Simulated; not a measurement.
# P3AlGa4, a composed functional: a self-consistent calculation at fixed positions

Program: an electronic-structure code (development build), plane waves with its own PAW datasets. The cell is a known structure type with other elements put in, then strained and with its atoms displaced. It was generated, and needn't be a real material.

## Input

Lengths are in Å, energies in eV and positions fractional. Keys for the starting density, mixing and convergence are left out.

```yaml
crystal:
  lattice:
    - [3.627009, -0.010805, 0.002415]
    - [-0.010886, 3.711501, -0.013208]
    - [0.006582, -0.035724, 9.898716]
  atoms:
    - { symbol: P, position: [0.497686, 0.102905, 0.026826] }
    - { symbol: P, position: [0.997902, 0.01004, 0.311615] }
    - { symbol: P, position: [0.034185, 0.053433, 0.713934] }
    - { symbol: Al, position: [0.428113, 0.482946, 0.514169] }
    - { symbol: Ga, position: [0.027121, 0.523404, 0.122836] }
    - { symbol: Ga, position: [0.088919, 0.558433, 0.91736] }
    - { symbol: Ga, position: [0.472497, 0.479432, 0.232228] }
    - { symbol: Ga, position: [0.509578, 0.466354, 0.777166] }
kpoints:
  mp_grid: { grid: [5, 5, 2], shift: [0.0, 0.5, 0.5] }
magnetization:
  spin_polarized: false
scf:
  occupations: { method: fermi_dirac, width: 0.0154 }
  lower_state_search: "off"
hamiltonian:
  pseudopotentials: { kind: paw }
  xc: { exchange: slater, correlation: lyp }
basis:
  ecutwfc: 420
```

## Result

- Free energy: -17319.4297 eV per cell, -2164.9287 eV per atom (its zero depends on the PAW datasets)
- Energy extrapolated to zero smearing: -17319.4282 eV per cell
- Valence electrons: 70
- k-points at the start of the run: 25
- Spin: not polarised

Electrons near each atom are the smooth valence density's integral over a sphere (radii in Å: P 1.39, Al 1.40, Ga 1.40). The spheres may overlap, only waves up to 11 Å⁻¹ are summed, and the values aren't ionic charges.

| Atom | Electrons |
|---|---|
| P 1 | 4.50 |
| P 2 | 4.31 |
| P 3 | 4.33 |
| Al 4 | 1.70 |
| Ga 5 | 13.22 |
| Ga 6 | 12.86 |
| Ga 7 | 12.81 |
| Ga 8 | 12.56 |

Long-wave Fourier components of the smooth valence density, as its integral over the cell times exp(-iG·r), in electrons:

| h k l | d, Å | Re | Im |
|---|---|---|---|
| 0 0 1 | 9.899 | 22.4 | -2.92 |
| 0 0 2 | 4.949 | -16.1 | -0.79 |
| 0 1 0 | 3.711 | -33.1 | -0.93 |
| 1 0 0 | 3.627 | 0.10 | -9.03 |
| 0 1 -1 | 3.483 | -16.8 | 0.47 |
| 0 1 1 | 3.467 | -16.0 | 4.58 |
| 1 0 1 | 3.407 | 8.06 | -7.63 |
| 1 0 -1 | 3.404 | 8.69 | -3.11 |
| 0 0 3 | 3.300 | -9.66 | 1.55 |
| 0 1 -2 | 2.979 | 12.4 | 3.36 |
| 0 1 2 | 2.959 | 9.11 | 5.00 |
| 1 0 2 | 2.927 | 18.5 | -3.60 |
| 1 0 -2 | 2.924 | 14.8 | 0.97 |
| 1 -1 0 | 2.602 | 1.44 | -0.47 |

This state isn't known to be the ground state.
